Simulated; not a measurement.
# RhFe, r2SCAN: a self-consistent calculation at fixed positions

Program: an electronic-structure code (development build), plane waves with its own PAW datasets. The cell is a known structure type with other elements put in, at an estimated volume. It was generated, and needn't be a real material.

## Input

Lengths are in Å, energies in eV and positions fractional. Keys for the starting density, mixing and convergence are left out.

```yaml
crystal:
  lattice:
    - [3.023576, 0.0, 0.0]
    - [0.0, 3.023576, 0.0]
    - [0.0, 0.0, 3.023576]
  atoms:
    - { symbol: Rh, position: [0.5, 0.5, 0.5], spin: 1.0 }
    - { symbol: Fe, position: [0.0, 0.0, 0.0], spin: 4.0 }
kpoints:
  mp_grid: { grid: [6, 6, 6], shift: [0.5, 0.5, 0.5] }
magnetization:
  spin_polarized: true
scf:
  occupations: { method: fermi_dirac, width: 0.0527 }
hamiltonian:
  pseudopotentials: { kind: paw }
  xc: r2scan
basis:
  ecutwfc: 500
```

## Result

- Free energy: -10901.6422 eV per cell, -5450.8211 eV per atom (its zero depends on the PAW datasets)
- Energy extrapolated to zero smearing: -10901.6359 eV per cell
- Valence electrons: 33
- k-points at the start of the run: 10
- Spin: collinear
- Total spin moment of the cell: about 4.5 μB

Electrons near each atom are the smooth valence density's integral over a sphere (radii in Å: Rh 1.40, Fe 1.40). The spheres may overlap, only waves up to 11 Å⁻¹ are summed, and the values aren't ionic charges. The spin moments are the program's own, from other spheres that don't overlap.

| Atom | Electrons | Spin moment, μB |
|---|---|---|
| Rh 1 | 16.37 | 1.13 |
| Fe 2 | 15.55 | 3.47 |

Long-wave Fourier components of the smooth valence density, as its integral over the cell times exp(-iG·r), in electrons:

| h k l | d, Å | Re | Im |
|---|---|---|---|
| 0 0 1 | 3.024 | 0.61 | 0.00 |
| 0 1 0 | 3.024 | 0.61 | 0.00 |
| 1 0 0 | 3.024 | 0.61 | 0.00 |
| 0 1 1 | 2.138 | 16.2 | 0.00 |
| 0 1 -1 | 2.138 | 16.2 | 0.00 |
| 1 0 1 | 2.138 | 16.2 | 0.00 |
| 1 0 -1 | 2.138 | 16.2 | 0.00 |
| 1 1 0 | 2.138 | 16.2 | 0.00 |
| 1 -1 0 | 2.138 | 16.2 | 0.00 |
| 1 1 1 | 1.746 | 2.00 | 0.00 |
| 1 1 -1 | 1.746 | 2.00 | 0.00 |
| 1 -1 1 | 1.746 | 2.00 | 0.00 |
| 1 -1 -1 | 1.746 | 2.00 | 0.00 |
| 0 0 2 | 1.512 | 9.85 | 0.00 |

This state isn't known to be the ground state.
